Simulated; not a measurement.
# B2, a composed functional: a self-consistent calculation at fixed positions

Program: an electronic-structure code (development build), plane waves with its own PAW datasets. The cell is a crystal's, with a point defect. It was generated, and needn't be a real material.

## Input

Lengths are in Å, energies in eV and positions fractional. Keys for the starting density, mixing and convergence are left out.

```yaml
crystal:
  lattice:
    - [1.642917, 2.846023, 0.001852]
    - [-1.642421, 2.845736, -0.001591]
    - [0.003953, 0.000173, 3.782773]
  atoms:
    - { symbol: B, position: [0.373974, 0.28052, 0.539799] }
    - { symbol: B, position: [0.677841, 0.668033, 0.479295] }
kpoints:
  mp_grid: { grid: [4, 4, 3], shift: [0, 0, 0] }
magnetization:
  spin_polarized: false
scf:
  occupations: { method: methfessel_paxton, width: 0.0114 }
hamiltonian:
  pseudopotentials: { kind: paw }
  xc:
    exchange: pbe
    correlation: pbe
    exx: { coeff: 0.428, omega: 0.23 }
basis:
  ecutwfc: 420
```

## Result

The hybrid ran on the mesh above. Its free energy and density were then corrected to a 6×6×5 mesh, by adding the change that a PBE run showed between the two meshes.

- Free energy: -308.0829 eV per cell, -154.0415 eV per atom (its zero depends on the PAW datasets)
- Valence electrons: 6
- k-points at the start of the run: 26
- Spin: not polarised

Electrons near each atom are the smooth valence density's integral over a sphere (radii in Å: B 1.15). The spheres may overlap, only waves up to 11 Å⁻¹ are summed, and the values aren't ionic charges.

| Atom | Electrons |
|---|---|
| B 1 | 2.52 |
| B 2 | 2.52 |

Long-wave Fourier components of the smooth valence density, as its integral over the cell times exp(-iG·r), in electrons:

| h k l | d, Å | Re | Im |
|---|---|---|---|
| 0 0 1 | 3.783 | -3.53 | 0.21 |
| 1 1 0 | 2.846 | -1.20 | 0.00 |
| 1 0 0 | 2.846 | -1.23 | 0.20 |
| 0 1 0 | 2.845 | -0.65 | -0.11 |
| 1 0 1 | 2.276 | 0.95 | -0.22 |
| 0 1 -1 | 2.276 | 0.25 | 0.06 |
| 1 1 1 | 2.274 | 0.64 | -0.04 |
| 1 1 -1 | 2.274 | 0.94 | 0.06 |
| 1 0 -1 | 2.272 | 0.67 | -0.07 |
| 0 1 1 | 2.272 | 0.54 | 0.06 |
| 0 0 2 | 1.891 | 1.09 | -0.13 |
| 2 1 0 | 1.643 | 0.17 | -0.03 |
| 1 2 0 | 1.643 | -0.12 | -0.02 |
| 1 -1 0 | 1.643 | -0.07 | 0.02 |

This state isn't known to be the ground state.
